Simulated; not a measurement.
# C2NH6F, r2SCAN: a self-consistent calculation at fixed positions

Program: an electronic-structure code (development build), plane waves with its own PAW datasets. The system is an isolated atom, molecule or cluster in a periodic box. It carries a charge of -1 e.

## Input

Lengths are in Å, energies in eV and positions fractional. Keys for the starting density, mixing and convergence are left out.

```yaml
crystal:
  lattice:
    - [12.906842, 0.0, 0.0]
    - [0.0, 13.523943, 0.0]
    - [0.0, 0.0, 12.496074]
  atoms:
    - { symbol: C, position: [0.467587794, 0.490479745, 0.53611775], spin: 0.25 }
    - { symbol: C, position: [0.511891172, 0.588403791, 0.513757348], spin: 0.25 }
    - { symbol: "N", position: [0.451686395, 0.424563798, 0.438822647], spin: 0.25 }
    - { symbol: H, position: [0.513368977, 0.447120022, 0.596795642] }
    - { symbol: H, position: [0.393890146, 0.500907897, 0.574165705] }
    - { symbol: H, position: [0.492475862, 0.64132622, 0.575324094] }
    - { symbol: F, position: [0.60869073, 0.583608835, 0.496654939], spin: 0.25 }
    - { symbol: H, position: [0.47963381, 0.615988622, 0.433523593] }
    - { symbol: H, position: [0.446440658, 0.35867378, 0.460509803] }
    - { symbol: H, position: [0.39130927, 0.451438663, 0.403204358] }
kpoints:
  mp_grid: { grid: [1, 1, 1], shift: [0.0, 0.0, 0.0] }
magnetization:
  spin_polarized: true
scf:
  occupations: { method: fermi_dirac }
hamiltonian:
  pseudopotentials: { kind: paw }
  xc: r2scan
basis:
  ecutwfc: 500
total_charge: -1
```

## Result

- Free energy: -1794.5869 eV per cell, -179.4587 eV per atom (its zero depends on the PAW datasets)
- Energy extrapolated to zero smearing: -1794.5669 eV per cell
- Valence electrons: 27
- k-points at the start of the run: 1
- Spin: collinear, with every site's spin moment under 0.01 μB

Electrons near each atom are the smooth valence density's integral over a sphere (radii in Å: C 1.06, N 1.02, H 0.66, F 0.96). The spheres may overlap, only waves up to 11 Å⁻¹ are summed, and the values aren't ionic charges.

| Atom | Electrons |
|---|---|
| C 1 | 4.72 |
| C 2 | 5.38 |
| N 3 | 5.56 |
| H 4 | 0.84 |
| H 5 | 0.92 |
| H 6 | 0.91 |
| F 7 | 6.99 |
| H 8 | 0.84 |
| H 9 | 1.14 |
| H 10 | 1.07 |

Long-wave Fourier components of the smooth valence density, as the integral over the cell of the density times exp(-iG·r), in electrons:

| h k l | d, Å | Re | Im |
|---|---|---|---|
| 0 1 0 | 13.524 | -22.3 | 3.08 |
| 1 0 0 | 12.907 | -23.0 | 0.90 |
| 0 0 1 | 12.496 | -24.2 | -0.60 |
| 1 1 0 | 9.337 | 16.5 | -3.08 |
| 1 -1 0 | 9.337 | 23.0 | 1.79 |
| 0 1 1 | 9.178 | 19.6 | -2.78 |
| 0 1 -1 | 9.178 | 21.9 | -3.60 |
| 1 0 1 | 8.978 | 20.9 | -0.74 |
| 1 0 -1 | 8.978 | 21.8 | -1.71 |
| 1 1 1 | 7.480 | -13.8 | 3.55 |
| 1 1 -1 | 7.480 | -16.6 | 3.37 |
| 1 -1 1 | 7.480 | -22.2 | -2.33 |
| 1 -1 -1 | 7.480 | -20.8 | -0.89 |
| 0 2 0 | 6.762 | 13.3 | -4.56 |

This state isn't known to be the ground state.
